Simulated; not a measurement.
# Sm2Bi, PBE: a self-consistent calculation at fixed positions

Program: an electronic-structure code (development build), plane waves with its own PAW datasets. The cell is a crystal's, with a point defect. It was generated, and needn't be a real material.

## Input

Lengths are in Å, energies in eV and positions fractional. Keys for the starting density, mixing and convergence are left out.

```yaml
crystal:
  lattice:
    - [-3.117265, -0.018775, 3.105417]
    - [3.112366, 0.01865, 3.100518]
    - [0.037425, 6.317619, -0.000124]
  atoms:
    - { symbol: Sm, position: [0.017775, 0.072699, 0.021411] }
    - { symbol: Sm, position: [0.521218, 0.561184, 0.529695] }
    - { symbol: Bi, position: [0.520778, 0.510936, 0.004131] }
kpoints:
  mp_grid: { grid: [4, 4, 3], shift: [0.5, 0.5, 0.0] }
magnetization:
  spin_polarized: false
scf:
  occupations: { method: gaussian, width: 0.0121 }
  lower_state_search: "off"
hamiltonian:
  pseudopotentials: { kind: paw }
  xc: pbe
basis:
  ecutwfc: 420
```

## Result

- Free energy: -28876.3075 eV per cell, -9625.4358 eV per atom (its zero depends on the PAW datasets)
- Energy extrapolated to zero smearing: -28876.3060 eV per cell
- Valence electrons: 47
- k-points at the start of the run: 24
- Spin: not polarised

Electrons near each atom are the smooth valence density's integral over a sphere (radii in Å: Sm 1.40, Bi 1.40). The spheres may overlap, only waves up to 11 Å⁻¹ are summed, and the values aren't ionic charges.

| Atom | Electrons |
|---|---|
| Sm 1 | 13.72 |
| Sm 2 | 13.62 |
| Bi 3 | 13.15 |

Long-wave Fourier components of the smooth valence density, as its integral over the cell times exp(-iG·r), in electrons:

| h k l | d, Å | Re | Im |
|---|---|---|---|
| 0 0 1 | 6.317 | 13.0 | 0.38 |
| 1 0 0 | 4.400 | -10.8 | 1.67 |
| 0 1 0 | 4.393 | -11.2 | -0.08 |
| 1 0 -1 | 3.625 | 10.8 | 1.78 |
| 0 1 1 | 3.621 | 7.41 | -10.2 |
| 1 0 1 | 3.596 | 9.97 | -4.16 |
| 0 1 -1 | 3.593 | 9.95 | -4.77 |
| 0 0 2 | 3.159 | 25.7 | -6.18 |
| 1 -1 0 | 3.115 | 25.4 | 4.74 |
| 1 1 0 | 3.103 | 23.4 | -10.9 |
| 1 -1 -1 | 2.807 | 7.02 | -0.01 |
| 1 1 -1 | 2.785 | 6.67 | -1.97 |
| 1 1 1 | 2.785 | 6.94 | -1.52 |
| 1 -1 1 | 2.780 | 6.87 | 0.52 |

This state isn't known to be the ground state.
